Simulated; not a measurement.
# Y2O4Cu2, r2SCAN +U: a self-consistent calculation at fixed positions

Program: an electronic-structure code (development build), plane waves with its own PAW datasets. The cell is strained, with displaced atoms. It was generated, and needn't be a real material.

## Input

Lengths are in Å, energies in eV and positions fractional. Keys for the starting density, mixing and convergence are left out.

```yaml
crystal:
  lattice:
    - [1.825584, 3.146399, -0.026059]
    - [-1.771541, 3.115198, 0.055162]
    - [-0.261724, 0.054143, 11.313068]
  atoms:
    - { symbol: "Y", position: [0.010799, 0.984355, 0.015245] }
    - { symbol: "Y", position: [0.035738, 0.970195, 0.512528] }
    - { symbol: O, position: [0.43174, 0.270738, 0.090996] }
    - { symbol: O, position: [0.602385, 0.645764, 0.605314] }
    - { symbol: O, position: [0.332191, 0.360835, 0.416204] }
    - { symbol: O, position: [0.695479, 0.647366, 0.902637] }
    - { symbol: Cu, position: [0.296359, 0.396727, 0.258324] }
    - { symbol: Cu, position: [0.672937, 0.625631, 0.767918] }
kpoints:
  mp_grid: { grid: [6, 6, 2], shift: [0.5, 0.0, 0.0] }
magnetization:
  spin_polarized: true
scf:
  occupations: { method: fermi_dirac }
hamiltonian:
  pseudopotentials: { kind: paw }
  xc: r2scan
  hubbard:
    projectors: all-electron-ortho-atomic
    sites: [{ species: Cu, l: d, u_eff: 2.88 }]
basis:
  ecutwfc: 500
```

## Result

- Free energy: -23263.4558 eV per cell, -2907.9320 eV per atom (its zero depends on the PAW datasets)
- Energy extrapolated to zero smearing: -23263.4558 eV per cell
- Valence electrons: 84
- k-points at the start of the run: 36
- Spin: collinear, with every site's spin moment under 0.01 μB

Electrons near each atom are the smooth valence density's integral over a sphere (radii in Å: Y 1.40, O 0.95, Cu 1.40). The spheres may overlap, only waves up to 11 Å⁻¹ are summed, and the values aren't ionic charges.

| Atom | Electrons |
|---|---|
| Y 1 | 8.98 |
| Y 2 | 8.99 |
| O 3 | 5.77 |
| O 4 | 5.78 |
| O 5 | 5.75 |
| O 6 | 5.97 |
| Cu 7 | 18.88 |
| Cu 8 | 20.11 |

Long-wave Fourier components of the smooth valence density, as the integral over the cell of the density times exp(-iG·r), in electrons:

| h k l | d, Å | Re | Im |
|---|---|---|---|
| 0 0 1 | 11.304 | 1.13 | 0.66 |
| 0 0 2 | 5.652 | -9.25 | 2.45 |
| 0 0 3 | 3.768 | -2.85 | -0.18 |
| 1 0 0 | 3.141 | -12.3 | -1.49 |
| 1 1 0 | 3.130 | -4.21 | 0.01 |
| 0 1 0 | 3.093 | -20.7 | 2.30 |
| 1 0 -1 | 3.054 | 33.7 | 8.65 |
| 1 1 1 | 3.025 | 34.9 | -0.66 |
| 0 1 1 | 3.018 | -26.1 | 0.31 |
| 1 1 -1 | 3.009 | -39.1 | -2.22 |
| 1 0 1 | 2.999 | -34.1 | 3.78 |
| 0 1 -1 | 2.950 | 28.8 | 0.65 |
| 0 0 4 | 2.826 | 23.8 | -11.4 |
| 1 0 -2 | 2.787 | 17.0 | -0.89 |

This state isn't known to be the ground state.
